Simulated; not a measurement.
# Ni4H4Sn4Ce4, PBE: a self-consistent calculation at fixed positions

Program: an electronic-structure code (development build), plane waves with its own PAW datasets. The cell is a slab in vacuum. It was generated, and needn't be a real material.

## Input

Lengths are in Å, energies in eV and positions fractional. Keys for the starting density, mixing and convergence are left out.

```yaml
crystal:
  lattice:
    - [10.8946, 0.0, 0.0]
    - [0.034333, -4.319674, 0.0]
    - [0.0, 0.0, 14.514474]
  atoms:
    - { symbol: Ni, position: [0.202021, 0.232759, 0.097338] }
    - { symbol: Ni, position: [0.271995, 0.772289, 0.335203] }
    - { symbol: Ni, position: [0.888, 0.759203, 0.257671] }
    - { symbol: Ni, position: [0.588307, 0.241416, 0.171701] }
    - { symbol: H, position: [0.960944, 0.763125, 0.029663] }
    - { symbol: H, position: [0.105403, 0.273247, 0.02646] }
    - { symbol: H, position: [0.513111, 0.275713, 0.080353] }
    - { symbol: H, position: [0.953124, 0.780318, 0.350274] }
    - { symbol: Sn, position: [0.771005, 0.279046, 0.306744] }
    - { symbol: Sn, position: [0.709104, 0.769408, 0.12519] }
    - { symbol: Sn, position: [0.11791, 0.776134, 0.181872] }
    - { symbol: Sn, position: [0.348505, 0.272945, 0.25171] }
    - { symbol: Ce, position: [0.0651, 0.228842, 0.335798] }
    - { symbol: Ce, position: [0.412989, 0.722486, 0.098687] }
    - { symbol: Ce, position: [0.549204, 0.739636, 0.331297] }
    - { symbol: Ce, position: [0.920676, 0.219348, 0.104301] }
kpoints:
  mp_grid: { grid: [2, 4, 1], shift: [0.0, 0.5, 0.0] }
magnetization:
  spin_polarized: false
scf:
  occupations: { method: fermi_dirac }
  lower_state_search: "off"
hamiltonian:
  pseudopotentials: { kind: paw }
  xc: pbe
basis:
  ecutwfc: 420
```

## Result

- Free energy: -73823.0583 eV per cell, -4613.9411 eV per atom (its zero depends on the PAW datasets)
- Energy extrapolated to zero smearing: -73822.5117 eV per cell
- Valence electrons: 180
- k-points at the start of the run: 4
- Spin: not polarised

Electrons near each atom are the smooth valence density's integral over a sphere (radii in Å: Ni 1.38, H 0.66, Sn 1.40, Ce 1.40). The spheres may overlap, only waves up to 11 Å⁻¹ are summed, and the values aren't ionic charges.

| Atom | Electrons |
|---|---|
| Ni 1 | 17.74 |
| Ni 2 | 17.47 |
| Ni 3 | 17.87 |
| Ni 4 | 17.78 |
| H 5 | 0.61 |
| H 6 | 0.71 |
| H 7 | 0.70 |
| H 8 | 0.70 |
| Sn 9 | 12.36 |
| Sn 10 | 12.37 |
| Sn 11 | 12.38 |
| Sn 12 | 12.43 |
| Ce 13 | 9.35 |
| Ce 14 | 9.35 |
| Ce 15 | 9.33 |
| Ce 16 | 9.34 |

Long-wave Fourier components of the smooth valence density, as the integral over the cell of the density times exp(-iG·r), in electrons:

| h k l | d, Å | Re | Im |
|---|---|---|---|
| 0 0 1 | 14.514 | 32.6 | -142 |
| 1 0 0 | 10.894 | 3.43 | -8.85 |
| 1 0 1 | 8.713 | -3.96 | -2.52 |
| 1 0 -1 | 8.713 | 2.64 | 1.56 |
| 0 0 2 | 7.257 | -61.6 | -29.6 |
| 1 0 2 | 6.040 | 3.01 | -3.25 |
| 1 0 -2 | 6.040 | -5.05 | -12.0 |
| 2 0 0 | 5.447 | -19.4 | -3.12 |
| 2 0 1 | 5.100 | 0.20 | 3.65 |
| 2 0 -1 | 5.100 | -0.81 | -26.6 |
| 0 0 3 | 4.838 | 2.87 | -3.89 |
| 1 0 3 | 4.422 | -5.27 | -6.72 |
| 1 0 -3 | 4.422 | 21.9 | -15.0 |
| 2 0 2 | 4.356 | -16.3 | -13.2 |

This state isn't known to be the ground state. Spin polarisation was switched off, and a magnetic state may lie much lower.
